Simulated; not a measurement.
# Cd6Lu2, a composed functional: a self-consistent calculation at fixed positions

Program: an electronic-structure code (development build), plane waves with its own PAW datasets. The cell is strained, with displaced atoms. It was generated, and needn't be a real material.

## Input

Lengths are in Å, energies in eV and positions fractional. Keys for the starting density, mixing and convergence are left out.

```yaml
crystal:
  lattice:
    - [3.61678, 5.408226, -0.01867]
    - [3.691062, -5.458656, 0.049125]
    - [-0.02035, 0.030755, -4.872937]
  atoms:
    - { symbol: Cd, position: [0.342048, 0.106324, 0.792517] }
    - { symbol: Cd, position: [0.691343, 0.849045, 0.237466] }
    - { symbol: Cd, position: [0.104746, 0.315359, 0.189888] }
    - { symbol: Cd, position: [0.89869, 0.726776, 0.775644] }
    - { symbol: Lu, position: [0.381971, 0.68069, 0.710093] }
    - { symbol: Lu, position: [0.632083, 0.343802, 0.213876] }
    - { symbol: Cd, position: [0.817794, 0.160471, 0.79799] }
    - { symbol: Cd, position: [0.188241, 0.828788, 0.284855] }
kpoints:
  mp_grid: { grid: [2, 2, 3], shift: [0, 0, 0] }
magnetization:
  spin_polarized: false
scf:
  occupations: { method: fermi_dirac, width: 0.0362 }
hamiltonian:
  pseudopotentials: { kind: paw }
  xc:
    exchange: pbe
    correlation: pbe
    exx: { coeff: 0.394, omega: 0.262 }
basis:
  ecutwfc: 420
```

## Result

The hybrid ran on the mesh above. Its free energy and density were then corrected to a 3×3×4 mesh, by adding the change that a PBE run showed between the two meshes.

- Free energy: -79026.2127 eV per cell, -9878.2766 eV per atom (its zero depends on the PAW datasets)
- Valence electrons: 170
- k-points at the start of the run: 8
- Spin: not polarised

Electrons near each atom are the smooth valence density's integral over a sphere (radii in Å: Cd 1.40, Lu 1.40). The spheres may overlap, only waves up to 11 Å⁻¹ are summed, and the values aren't ionic charges.

| Atom | Electrons |
|---|---|
| Cd 1 | 18.86 |
| Cd 2 | 18.82 |
| Cd 3 | 18.78 |
| Cd 4 | 18.78 |
| Lu 5 | 22.73 |
| Lu 6 | 22.72 |
| Cd 7 | 18.86 |
| Cd 8 | 18.81 |

Long-wave Fourier components of the smooth valence density, as its integral over the cell times exp(-iG·r), in electrons:

| h k l | d, Å | Re | Im |
|---|---|---|---|
| 0 1 0 | 6.102 | 11.1 | 7.08 |
| 1 0 0 | 6.026 | -4.97 | 2.51 |
| 1 -1 0 | 5.433 | -8.78 | -0.56 |
| 0 0 1 | 4.872 | 15.7 | -0.04 |
| 0 1 -1 | 3.834 | 15.0 | -28.7 |
| 1 0 1 | 3.789 | 13.0 | 7.04 |
| 1 0 -1 | 3.788 | -3.00 | 11.8 |
| 0 1 1 | 3.782 | -11.6 | -9.63 |
| 1 1 0 | 3.654 | 13.2 | -1.60 |
| 1 -1 1 | 3.650 | -1.21 | -5.14 |
| 1 -1 -1 | 3.605 | 8.24 | 1.03 |
| 1 -2 0 | 3.263 | 2.87 | -10.6 |
| 2 -1 0 | 3.228 | 1.03 | 13.9 |
| 0 2 0 | 3.051 | -54.8 | 7.54 |

This state isn't known to be the ground state.
